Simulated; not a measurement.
# PbEu2Au, PBE: a self-consistent calculation at fixed positions

Program: an electronic-structure code (development build), plane waves with its own PAW datasets. The cell is a known structure type with other elements put in, then strained and with its atoms displaced. It was generated, and needn't be a real material.

## Input

Lengths are in Å, energies in eV and positions fractional. Keys for the starting density, mixing and convergence are left out.

```yaml
crystal:
  lattice:
    - [-0.117628, 3.932361, 3.862884]
    - [3.869271, -0.063045, 3.808301]
    - [3.882295, 3.890801, -0.076069]
  atoms:
    - { symbol: Pb, position: [0.996759, 0.063005, 0.979331] }
    - { symbol: Eu, position: [0.17096, 0.224944, 0.268601] }
    - { symbol: Eu, position: [0.526589, 0.540861, 0.479208] }
    - { symbol: Au, position: [0.778425, 0.766354, 0.762745] }
kpoints:
  mp_grid: { grid: [4, 4, 4], shift: [0.5, 0.0, 0.5] }
magnetization:
  spin_polarized: false
scf:
  occupations: { method: fermi_dirac }
  lower_state_search: "off"
hamiltonian:
  pseudopotentials: { kind: paw }
  xc: pbe
basis:
  ecutwfc: 420
```

## Result

- Free energy: -42576.1655 eV per cell, -10644.0414 eV per atom (its zero depends on the PAW datasets)
- Energy extrapolated to zero smearing: -42575.3792 eV per cell
- Valence electrons: 67
- k-points at the start of the run: 32
- Spin: not polarised

Electrons near each atom are the smooth valence density's integral over a sphere (radii in Å: Pb 1.40, Eu 1.40, Au 1.40). The spheres may overlap, only waves up to 11 Å⁻¹ are summed, and the values aren't ionic charges.

| Atom | Electrons |
|---|---|
| Pb 1 | 12.08 |
| Eu 2 | 14.90 |
| Eu 3 | 14.78 |
| Au 4 | 17.70 |

Long-wave Fourier components of the smooth valence density, as its integral over the cell times exp(-iG·r), in electrons:

| h k l | d, Å | Re | Im |
|---|---|---|---|
| 1 0 0 | 4.604 | 6.74 | 6.24 |
| 0 0 1 | 4.541 | -2.63 | 2.22 |
| 0 1 0 | 4.519 | 0.90 | 1.84 |
| 1 1 1 | 4.424 | -14.0 | -2.22 |
| 1 0 1 | 3.942 | -3.56 | 0.19 |
| 0 1 1 | 3.932 | -4.95 | -1.87 |
| 1 1 0 | 3.872 | -3.43 | -11.6 |
| 1 -1 0 | 2.822 | 35.0 | 5.81 |
| 1 0 -1 | 2.806 | 33.8 | 0.72 |
| 0 1 -1 | 2.771 | 33.7 | -4.61 |
| 2 1 1 | 2.754 | 28.3 | -3.39 |
| 1 1 2 | 2.747 | 33.2 | -3.21 |
| 1 2 1 | 2.714 | 29.0 | -7.71 |
| 1 -1 -1 | 2.407 | -5.55 | -0.37 |

This state isn't known to be the ground state.
